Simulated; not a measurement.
# RuC15, PBEsol +U: a self-consistent calculation at fixed positions

Program: an electronic-structure code (development build), plane waves with its own PAW datasets. The cell is a crystal's, with a point defect. It was generated, and needn't be a real material.

## Input

Lengths are in Å, energies in eV and positions fractional. Keys for the starting density, mixing and convergence are left out.

```yaml
crystal:
  lattice:
    - [0.0, 3.56527362, 3.56527362]
    - [3.56527362, 0.0, 3.56527362]
    - [3.56527362, 3.56527362, 0.0]
  atoms:
    - { symbol: Ru, position: [0.0, 0.0, 0.0], spin: 3.0 }
    - { symbol: C, position: [0.0, 0.0, 0.5] }
    - { symbol: C, position: [0.0, 0.5, 0.0] }
    - { symbol: C, position: [0.0, 0.5, 0.5] }
    - { symbol: C, position: [0.5, 0.0, 0.0] }
    - { symbol: C, position: [0.5, 0.0, 0.5] }
    - { symbol: C, position: [0.5, 0.5, 0.0] }
    - { symbol: C, position: [0.5, 0.5, 0.5] }
    - { symbol: C, position: [0.125, 0.125, 0.125] }
    - { symbol: C, position: [0.125, 0.125, 0.625] }
    - { symbol: C, position: [0.125, 0.625, 0.125] }
    - { symbol: C, position: [0.125, 0.625, 0.625] }
    - { symbol: C, position: [0.625, 0.125, 0.125] }
    - { symbol: C, position: [0.625, 0.125, 0.625] }
    - { symbol: C, position: [0.625, 0.625, 0.125] }
    - { symbol: C, position: [0.625, 0.625, 0.625] }
kpoints:
  mp_grid: { grid: [5, 5, 5], shift: [0.0, 0.0, 0.0] }
magnetization:
  spin_polarized: true
scf:
  occupations: { method: fermi_dirac }
hamiltonian:
  pseudopotentials: { kind: paw }
  xc: pbesol
  hubbard:
    projectors: all-electron-ortho-atomic
    sites: [{ species: Ru, l: d, u_eff: 4.42 }]
basis:
  ecutwfc: 420
total_charge: 1
```

## Result

- Free energy: -9509.4919 eV per cell, -594.3432 eV per atom (its zero depends on the PAW datasets)
- Energy extrapolated to zero smearing: -9509.4581 eV per cell
- Valence electrons: 75
- k-points at the start of the run: 10
- Spin: collinear, with every site's spin moment under 0.01 μB

Electrons near each atom are the smooth valence density's integral over a sphere (radii in Å: Ru 1.40, C 1.06). The spheres may overlap, only waves up to 11 Å⁻¹ are summed, and the values aren't ionic charges.

| Atom | Electrons |
|---|---|
| Ru 1 | 19.18 |
| C 2 | 4.66 |
| C 3 | 4.66 |
| C 4 | 4.66 |
| C 5 | 4.66 |
| C 6 | 4.66 |
| C 7 | 4.66 |
| C 8 | 4.65 |
| C 9 | 5.45 |
| C 10 | 5.45 |
| C 11 | 5.45 |
| C 12 | 4.66 |
| C 13 | 5.45 |
| C 14 | 4.66 |
| C 15 | 4.66 |
| C 16 | 4.66 |

Eigenvalues of the Hubbard occupation matrices (spin up; spin down):

- Ru 1 4d: 0.68 0.68 0.68 0.79 0.79; 0.68 0.68 0.68 0.79 0.79

Long-wave Fourier components of the smooth valence density, as its integral over the cell times exp(-iG·r), in electrons:

| h k l | d, Å | Re | Im |
|---|---|---|---|
| 0 0 1 | 4.117 | 9.16 | -0.02 |
| 0 1 0 | 4.117 | 9.16 | -0.02 |
| 1 0 0 | 4.117 | 9.16 | -0.02 |
| 1 1 1 | 4.117 | 9.16 | 0.02 |
| 0 1 1 | 3.565 | 8.50 | 0.00 |
| 1 0 1 | 3.565 | 8.50 | 0.00 |
| 1 1 0 | 3.565 | 8.50 | 0.00 |
| 0 1 -1 | 2.521 | 6.39 | 0.00 |
| 1 0 -1 | 2.521 | 6.39 | 0.00 |
| 1 1 2 | 2.521 | 6.39 | 0.00 |
| 1 2 1 | 2.521 | 6.39 | 0.00 |
| 1 -1 0 | 2.521 | 6.39 | 0.00 |
| 2 1 1 | 2.521 | 6.39 | 0.00 |
| 0 1 2 | 2.150 | 5.21 | -0.09 |

This state isn't known to be the ground state.
